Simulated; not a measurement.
# Br4Be2, PBE: a self-consistent calculation at fixed positions

Program: an electronic-structure code (development build), plane waves with its own PAW datasets. The cell is strained, with displaced atoms. It was generated, and needn't be a real material.

## Input

Lengths are in Å, energies in eV and positions fractional. Keys for the starting density, mixing and convergence are left out.

```yaml
crystal:
  lattice:
    - [-0.069368, -0.013034, 5.723989]
    - [5.609911, -0.062085, -0.069693]
    - [2.781641, 5.212617, -2.909075]
  atoms:
    - { symbol: Br, position: [0.157132, 0.102195, 0.253314] }
    - { symbol: Br, position: [0.851591, 0.976237, 0.757318] }
    - { symbol: Br, position: [0.384527, 0.291847, 0.797016] }
    - { symbol: Br, position: [0.555893, 0.619841, 0.204609] }
    - { symbol: Be, position: [0.271547, 0.030677, 0.97639] }
    - { symbol: Be, position: [0.732375, 0.019873, 0.967263] }
kpoints:
  mp_grid: { grid: [4, 4, 4], shift: [0.5, 0.0, 0.0] }
magnetization:
  spin_polarized: false
scf:
  occupations: { method: fermi_dirac }
  lower_state_search: "off"
hamiltonian:
  pseudopotentials: { kind: paw }
  xc: pbe
basis:
  ecutwfc: 420
```

## Result

- Free energy: -11322.3181 eV per cell, -1887.0530 eV per atom (its zero depends on the PAW datasets)
- Energy extrapolated to zero smearing: -11322.3181 eV per cell
- Valence electrons: 32
- k-points at the start of the run: 32
- Spin: not polarised

Electrons near each atom are the smooth valence density's integral over a sphere (radii in Å: Br 1.40, Be 1.31). The spheres may overlap, only waves up to 11 Å⁻¹ are summed, and the values aren't ionic charges.

| Atom | Electrons |
|---|---|
| Br 1 | 6.08 |
| Br 2 | 6.28 |
| Br 3 | 6.39 |
| Br 4 | 6.07 |
| Be 5 | 2.61 |
| Be 6 | 2.34 |

Long-wave Fourier components of the smooth valence density, as its integral over the cell times exp(-iG·r), in electrons:

| h k l | d, Å | Re | Im |
|---|---|---|---|
| 0 0 1 | 5.236 | 5.58 | 0.23 |
| 1 0 -1 | 5.032 | 0.91 | -1.39 |
| 1 0 0 | 5.011 | -3.02 | -1.82 |
| 0 1 0 | 4.990 | 6.33 | -3.99 |
| 0 1 1 | 4.898 | 5.16 | 2.91 |
| 1 -1 -1 | 4.055 | 2.72 | 1.41 |
| 1 1 0 | 3.957 | 1.44 | -0.60 |
| 1 -1 0 | 3.226 | 10.9 | 0.61 |
| 1 -1 -2 | 3.187 | -11.3 | -1.06 |
| 1 1 -1 | 3.186 | 11.3 | 1.34 |
| 1 1 1 | 3.128 | -11.3 | -0.82 |
| 0 1 -1 | 2.994 | -2.25 | -2.55 |
| 1 0 -2 | 2.987 | -0.79 | 0.34 |
| 1 0 1 | 2.973 | -3.42 | 0.38 |

This state isn't known to be the ground state.
